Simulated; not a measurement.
# Ba2Cu3Br2O4, r2SCAN: a self-consistent calculation at fixed positions

Program: an electronic-structure code (development build), plane waves with its own PAW datasets. The cell is strained, with displaced atoms. It was generated, and needn't be a real material.

## Input

Lengths are in Å, energies in eV and positions fractional. Keys for the starting density, mixing and convergence are left out.

```yaml
crystal:
  lattice:
    - [0.001207, 5.617673, -0.014166]
    - [5.617734, 0.001207, -0.003039]
    - [2.813464, 2.828054, -7.343028]
  atoms:
    - { symbol: Ba, position: [0.371603, 0.373832, 0.269693] }
    - { symbol: Ba, position: [0.625834, 0.624859, 0.738237] }
    - { symbol: Cu, position: [0.500637, 0.997718, 0.008243] }
    - { symbol: Cu, position: [0.996503, 0.498323, 0.998807] }
    - { symbol: Cu, position: [0.996537, 0.00662, 0.000598] }
    - { symbol: Br, position: [0.73916, 0.248665, 0.504877] }
    - { symbol: Br, position: [0.245771, 0.762425, 0.496062] }
    - { symbol: O, position: [0.250994, 0.244443, 0.991633] }
    - { symbol: O, position: [0.25227, 0.749075, 0.003447] }
    - { symbol: O, position: [0.756111, 0.762561, 0.995783] }
    - { symbol: O, position: [0.751262, 0.243993, 0.99763] }
kpoints:
  mp_grid: { grid: [4, 4, 3], shift: [0.0, 0.5, 0.0] }
magnetization:
  spin_polarized: false
scf:
  occupations: { method: fermi_dirac }
  lower_state_search: "off"
hamiltonian:
  pseudopotentials: { kind: paw }
  xc: r2scan
basis:
  ecutwfc: 500
```

## Result

- Free energy: -39690.1282 eV per cell, -3608.1935 eV per atom (its zero depends on the PAW datasets)
- Energy extrapolated to zero smearing: -39690.0657 eV per cell
- Valence electrons: 115
- k-points at the start of the run: 24
- Spin: not polarised

Electrons near each atom are the smooth valence density's integral over a sphere (radii in Å: Ba 1.40, Cu 1.40, Br 1.40, O 0.95). The spheres may overlap, only waves up to 11 Å⁻¹ are summed, and the values aren't ionic charges.

| Atom | Electrons |
|---|---|
| Ba 1 | 7.34 |
| Ba 2 | 7.35 |
| Cu 3 | 18.96 |
| Cu 4 | 18.74 |
| Cu 5 | 18.98 |
| Br 6 | 6.16 |
| Br 7 | 6.16 |
| O 8 | 5.67 |
| O 9 | 5.64 |
| O 10 | 5.67 |
| O 11 | 5.68 |

Long-wave Fourier components of the smooth valence density, as its integral over the cell times exp(-iG·r), in electrons:

| h k l | d, Å | Re | Im |
|---|---|---|---|
| 0 0 1 | 7.334 | 63.3 | -0.35 |
| 1 0 1 | 5.255 | 8.55 | 1.88 |
| 0 1 1 | 5.248 | 9.57 | -1.51 |
| 0 1 0 | 5.244 | 8.96 | -0.69 |
| 1 0 0 | 5.237 | 7.74 | 0.72 |
| 1 1 1 | 3.973 | -14.4 | -0.45 |
| 1 -1 0 | 3.971 | -14.4 | 0.78 |
| 1 0 2 | 3.697 | 23.8 | 2.19 |
| 0 1 2 | 3.690 | 24.5 | -2.85 |
| 0 1 -1 | 3.686 | 22.6 | 0.60 |
| 1 0 -1 | 3.679 | 23.5 | 0.13 |
| 0 0 2 | 3.667 | 65.4 | -0.36 |
| 1 1 2 | 3.500 | -9.40 | 0.09 |
| 1 -1 1 | 3.496 | -8.74 | 3.08 |

This state isn't known to be the ground state.
